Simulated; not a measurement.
# Mg3Sb2CdAl2Se4, PBE: a self-consistent calculation at fixed positions

Program: an electronic-structure code (development build), plane waves with its own PAW datasets. The cell is a stack of two films. It was generated, and needn't be a real material.

## Input

Lengths are in Å, energies in eV and positions fractional. Keys for the starting density, mixing and convergence are left out.

```yaml
crystal:
  lattice:
    - [7.182483, -0.020237, 0.043924]
    - [-0.022827, 7.841131, 0.153263]
    - [0.035976, 0.111287, 6.061807]
  atoms:
    - { symbol: Mg, position: [0.145307, 0.702394, 0.203853] }
    - { symbol: Sb, position: [0.38142, 0.044868, 0.202616] }
    - { symbol: Sb, position: [0.901835, 0.383363, 0.200347] }
    - { symbol: Mg, position: [0.787594, 0.042456, 0.203446] }
    - { symbol: Mg, position: [0.524753, 0.373651, 0.204437] }
    - { symbol: Cd, position: [0.289737, 0.577838, 0.788226] }
    - { symbol: Al, position: [0.797871, 0.324958, 0.791164] }
    - { symbol: Se, position: [0.95323, 0.082814, 0.669993] }
    - { symbol: Se, position: [0.454504, 0.32781, 0.647324] }
    - { symbol: Se, position: [0.94457, 0.589844, 0.662616] }
    - { symbol: Se, position: [0.454989, 0.838716, 0.660673] }
    - { symbol: Al, position: [0.284601, 0.082525, 0.813026] }
kpoints:
  mp_grid: { grid: [3, 3, 3], shift: [0.0, 0.0, 0.0] }
magnetization:
  spin_polarized: false
scf:
  occupations: { method: fermi_dirac }
  lower_state_search: "off"
hamiltonian:
  pseudopotentials: { kind: paw }
  xc: pbe
basis:
  ecutwfc: 420
```

## Result

- Free energy: -49948.3383 eV per cell, -4162.3615 eV per atom (its zero depends on the PAW datasets)
- Energy extrapolated to zero smearing: -49948.2439 eV per cell
- Valence electrons: 150
- k-points at the start of the run: 14
- Spin: not polarised

Electrons near each atom are the smooth valence density's integral over a sphere (radii in Å: Mg 1.40, Sb 1.40, Cd 1.40, Al 1.40, Se 1.40). The spheres may overlap, only waves up to 11 Å⁻¹ are summed, and the values aren't ionic charges.

| Atom | Electrons |
|---|---|
| Mg 1 | 8.66 |
| Sb 2 | 13.20 |
| Sb 3 | 13.16 |
| Mg 4 | 8.74 |
| Mg 5 | 8.91 |
| Cd 6 | 18.92 |
| Al 7 | 2.19 |
| Se 8 | 15.04 |
| Se 9 | 15.16 |
| Se 10 | 15.00 |
| Se 11 | 15.01 |
| Al 12 | 2.18 |

Long-wave Fourier components of the smooth valence density, as its integral over the cell times exp(-iG·r), in electrons:

| h k l | d, Å | Re | Im |
|---|---|---|---|
| 0 1 0 | 7.837 | -11.6 | -7.57 |
| 1 0 0 | 7.182 | -4.90 | -15.1 |
| 0 0 1 | 6.058 | -9.90 | 19.7 |
| 1 -1 0 | 5.311 | -27.0 | 2.76 |
| 1 1 0 | 5.279 | 12.7 | 12.2 |
| 0 1 1 | 4.883 | -19.8 | -16.4 |
| 0 1 -1 | 4.707 | 15.0 | 12.7 |
| 1 0 1 | 4.659 | 16.8 | -6.07 |
| 1 0 -1 | 4.603 | -15.1 | -0.84 |
| 1 1 1 | 4.050 | -3.03 | 8.95 |
| 1 -1 -1 | 4.027 | 14.8 | -12.2 |
| 1 -1 1 | 3.961 | -29.5 | 16.6 |
| 0 2 0 | 3.918 | 18.0 | -9.12 |
| 1 1 -1 | 3.913 | 10.6 | -5.43 |

This state isn't known to be the ground state.
